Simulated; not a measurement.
# C4N4S4Fe3, a composed functional: a self-consistent calculation at fixed positions

Program: an electronic-structure code (development build), plane waves with its own PAW datasets. The cell is a crystal's, with a point defect. It was generated, and needn't be a real material.

## Input

Lengths are in Å, energies in eV and positions fractional. Keys for the starting density, mixing and convergence are left out.

```yaml
crystal:
  lattice:
    - [4.826469, 3.109185, -0.001648]
    - [4.928918, -3.261069, -0.158466]
    - [0.479788, -0.199683, -7.749709]
  atoms:
    - { symbol: C, position: [0.516744, 0.255717, 0.40055] }
    - { symbol: C, position: [0.753257, 0.475716, 0.100484] }
    - { symbol: C, position: [0.472739, 0.758814, 0.604586] }
    - { symbol: C, position: [0.248083, 0.517671, 0.898259] }
    - { symbol: "N", position: [0.71416, 0.167816, 0.450354] }
    - { symbol: "N", position: [0.8444, 0.276279, 0.054147] }
    - { symbol: "N", position: [0.271331, 0.83254, 0.548395] }
    - { symbol: "N", position: [0.172809, 0.712509, 0.959212] }
    - { symbol: S, position: [0.145819, 0.266323, 0.328296] }
    - { symbol: S, position: [0.721254, 0.856996, 0.178674] }
    - { symbol: S, position: [0.848287, 0.744603, 0.678078] }
    - { symbol: S, position: [0.263057, 0.148504, 0.825482] }
    - { symbol: Fe, position: [0.097697, 0.88736, 0.251175] }
    - { symbol: Fe, position: [0.893637, 0.10946, 0.748796] }
    - { symbol: Fe, position: [0.375237, 0.190596, 0.078243] }
kpoints:
  mp_grid: { grid: [4, 4, 3], shift: [0.5, 0.0, 0.5] }
magnetization:
  spin_polarized: false
scf:
  occupations: { method: fermi_dirac }
  lower_state_search: "off"
hamiltonian:
  pseudopotentials: { kind: paw }
  xc: { exchange: r2scan, correlation: pbe }
basis:
  ecutwfc: 500
```

## Result

- Free energy: -19604.0679 eV per cell, -1306.9379 eV per atom (its zero depends on the PAW datasets)
- Energy extrapolated to zero smearing: -19603.8864 eV per cell
- Valence electrons: 108
- k-points at the start of the run: 24
- Spin: not polarised

Electrons near each atom are the smooth valence density's integral over a sphere (radii in Å: C 1.06, N 1.02, S 1.32, Fe 1.40). The spheres may overlap, only waves up to 11 Å⁻¹ are summed, and the values aren't ionic charges.

| Atom | Electrons |
|---|---|
| C 1 | 4.71 |
| C 2 | 4.44 |
| C 3 | 4.51 |
| C 4 | 4.46 |
| N 5 | 5.45 |
| N 6 | 5.33 |
| N 7 | 5.36 |
| N 8 | 5.22 |
| S 9 | 5.16 |
| S 10 | 5.21 |
| S 11 | 5.06 |
| S 12 | 5.30 |
| Fe 13 | 14.99 |
| Fe 14 | 15.01 |
| Fe 15 | 15.80 |

Long-wave Fourier components of the smooth valence density, as its integral over the cell times exp(-iG·r), in electrons:

| h k l | d, Å | Re | Im |
|---|---|---|---|
| 0 0 1 | 7.734 | 13.0 | -7.30 |
| 0 1 0 | 5.394 | 27.9 | -13.1 |
| 1 0 0 | 5.256 | 13.3 | -9.73 |
| 1 1 0 | 4.862 | 14.2 | 6.59 |
| 0 1 1 | 4.610 | -2.66 | -13.1 |
| 1 0 1 | 4.350 | -11.2 | -4.35 |
| 1 0 -1 | 4.345 | 9.45 | -12.6 |
| 1 1 1 | 4.267 | -7.47 | 9.74 |
| 0 1 -1 | 4.259 | -4.85 | -8.91 |
| 1 1 -1 | 3.980 | -14.6 | -1.45 |
| 0 0 2 | 3.867 | -10.6 | -10.8 |
| 0 1 2 | 3.276 | -14.9 | -10.5 |
| 1 -1 0 | 3.181 | 4.04 | -9.94 |
| 1 1 2 | 3.147 | -19.9 | 10.4 |

This state isn't known to be the ground state.
